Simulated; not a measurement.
# O3, PBE: a self-consistent calculation at fixed positions

Program: an electronic-structure code (development build), plane waves with its own PAW datasets. The system is an isolated atom, molecule or cluster in a periodic box.

## Input

Lengths are in Å, energies in eV and positions fractional. Keys for the starting density, mixing and convergence are left out.

```yaml
crystal:
  lattice:
    - [11.702239, 0.0, 0.0]
    - [0.0, 11.702239, 0.0]
    - [0.0, 0.0, 11.702239]
  atoms:
    - { symbol: O, position: [0.5, 0.5, 0.5] }
    - { symbol: O, position: [0.5, 0.5, 0.599013637] }
    - { symbol: O, position: [0.5, 0.5, 0.400986363] }
kpoints:
  mp_grid: { grid: [1, 1, 1], shift: [0.0, 0.0, 0.0] }
magnetization:
  spin_polarized: false
scf:
  occupations: { method: fermi_dirac }
  lower_state_search: "off"
hamiltonian:
  pseudopotentials: { kind: paw }
  xc: pbe
basis:
  ecutwfc: 420
```

## Result

- Free energy: -1689.2515 eV per cell, -563.0838 eV per atom (its zero depends on the PAW datasets)
- Energy extrapolated to zero smearing: -1689.1129 eV per cell
- Valence electrons: 18
- k-points at the start of the run: 1
- Spin: not polarised

Electrons near each atom are the smooth valence density's integral over a sphere (radii in Å: O 0.95). The spheres may overlap, only waves up to 11 Å⁻¹ are summed, and the values aren't ionic charges.

| Atom | Electrons |
|---|---|
| O 1 | 6.87 |
| O 2 | 6.14 |
| O 3 | 6.14 |

Long-wave Fourier components of the smooth valence density, as its integral over the cell times exp(-iG·r), in electrons:

| h k l | d, Å | Re | Im |
|---|---|---|---|
| 0 0 1 | 11.702 | -15.3 | 0.00 |
| 0 1 0 | 11.702 | -17.6 | 0.00 |
| 1 0 0 | 11.702 | -17.6 | 0.00 |
| 0 1 1 | 8.275 | 14.9 | 0.00 |
| 0 1 -1 | 8.275 | 14.9 | 0.00 |
| 1 0 1 | 8.275 | 14.9 | 0.00 |
| 1 0 -1 | 8.275 | 14.9 | 0.00 |
| 1 1 0 | 8.275 | 17.1 | 0.00 |
| 1 -1 0 | 8.275 | 17.1 | 0.00 |
| 1 1 1 | 6.756 | -14.6 | 0.00 |
| 1 1 -1 | 6.756 | -14.6 | 0.00 |
| 1 -1 1 | 6.756 | -14.6 | 0.00 |
| 1 -1 -1 | 6.756 | -14.6 | 0.00 |
| 0 0 2 | 5.851 | 8.65 | 0.00 |

This state isn't known to be the ground state.
